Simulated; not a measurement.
# Hg2Cl8PdV2, r2SCAN: a self-consistent calculation at fixed positions

Program: an electronic-structure code (development build), plane waves with its own PAW datasets. The cell is a known structure type with other elements put in, then strained and with its atoms displaced. It was generated, and needn't be a real material.

## Input

Lengths are in Å, energies in eV and positions fractional. Keys for the starting density, mixing and convergence are left out.

```yaml
crystal:
  lattice:
    - [5.484597, 3.284462, -0.061246]
    - [5.46462, -3.250923, 0.026333]
    - [3.238893, 0.128556, -9.008974]
  atoms:
    - { symbol: Hg, position: [0.121078, 0.141446, 0.614131] }
    - { symbol: Hg, position: [0.858053, 0.856285, 0.401098] }
    - { symbol: Cl, position: [0.935871, 0.931608, 0.675078] }
    - { symbol: Cl, position: [0.085107, 0.095778, 0.298895] }
    - { symbol: Cl, position: [0.907978, 0.373123, 0.858801] }
    - { symbol: Cl, position: [0.610275, 0.103792, 0.146591] }
    - { symbol: Cl, position: [0.089049, 0.654323, 0.12748] }
    - { symbol: Cl, position: [0.378145, 0.903395, 0.857166] }
    - { symbol: Pd, position: [0.015472, 3.7e-05, 0.007457] }
    - { symbol: V, position: [0.358886, 0.396432, 0.842187] }
    - { symbol: V, position: [0.601875, 0.63239, 0.174475] }
    - { symbol: Cl, position: [0.345267, 0.357723, 0.484796] }
    - { symbol: Cl, position: [0.639003, 0.669958, 0.492203] }
kpoints:
  mp_grid: { grid: [3, 3, 2], shift: [0.5, 0.5, 0.5] }
magnetization:
  spin_polarized: false
scf:
  occupations: { method: fermi_dirac }
  lower_state_search: "off"
hamiltonian:
  pseudopotentials: { kind: paw }
  xc: r2scan
basis:
  ecutwfc: 500
```

## Result

- Free energy: -49142.2831 eV per cell, -3780.1756 eV per atom (its zero depends on the PAW datasets)
- Energy extrapolated to zero smearing: -49142.1202 eV per cell
- Valence electrons: 140
- k-points at the start of the run: 9
- Spin: not polarised

Electrons near each atom are the smooth valence density's integral over a sphere (radii in Å: Hg 1.40, Cl 1.28, Pd 1.40, V 1.40). The spheres may overlap, only waves up to 11 Å⁻¹ are summed, and the values aren't ionic charges.

| Atom | Electrons |
|---|---|
| Hg 1 | 18.94 |
| Hg 2 | 18.78 |
| Cl 3 | 6.54 |
| Cl 4 | 6.21 |
| Cl 5 | 6.29 |
| Cl 6 | 6.24 |
| Cl 7 | 6.45 |
| Cl 8 | 6.32 |
| Pd 9 | 17.78 |
| V 10 | 11.43 |
| V 11 | 11.42 |
| Cl 12 | 6.26 |
| Cl 13 | 6.44 |

Long-wave Fourier components of the smooth valence density, as its integral over the cell times exp(-iG·r), in electrons:

| h k l | d, Å | Re | Im |
|---|---|---|---|
| 0 0 1 | 8.996 | -1.45 | -1.12 |
| 0 1 0 | 5.524 | 26.5 | 1.69 |
| 1 0 0 | 5.508 | 27.3 | -3.23 |
| 1 1 1 | 5.317 | 29.5 | -0.56 |
| 1 0 1 | 5.196 | 18.2 | -1.09 |
| 1 1 0 | 5.146 | 10.3 | -2.52 |
| 0 1 1 | 5.086 | 18.8 | -1.49 |
| 0 0 2 | 4.498 | 11.0 | -0.69 |
| 0 1 -1 | 4.402 | -28.6 | -0.14 |
| 1 0 -1 | 4.319 | -28.3 | -8.63 |
| 1 1 2 | 4.163 | -16.5 | -1.04 |
| 1 1 -1 | 3.926 | 8.14 | -1.79 |
| 1 0 2 | 3.897 | 9.04 | -3.51 |
| 0 1 2 | 3.800 | 6.75 | -3.36 |

This state isn't known to be the ground state.
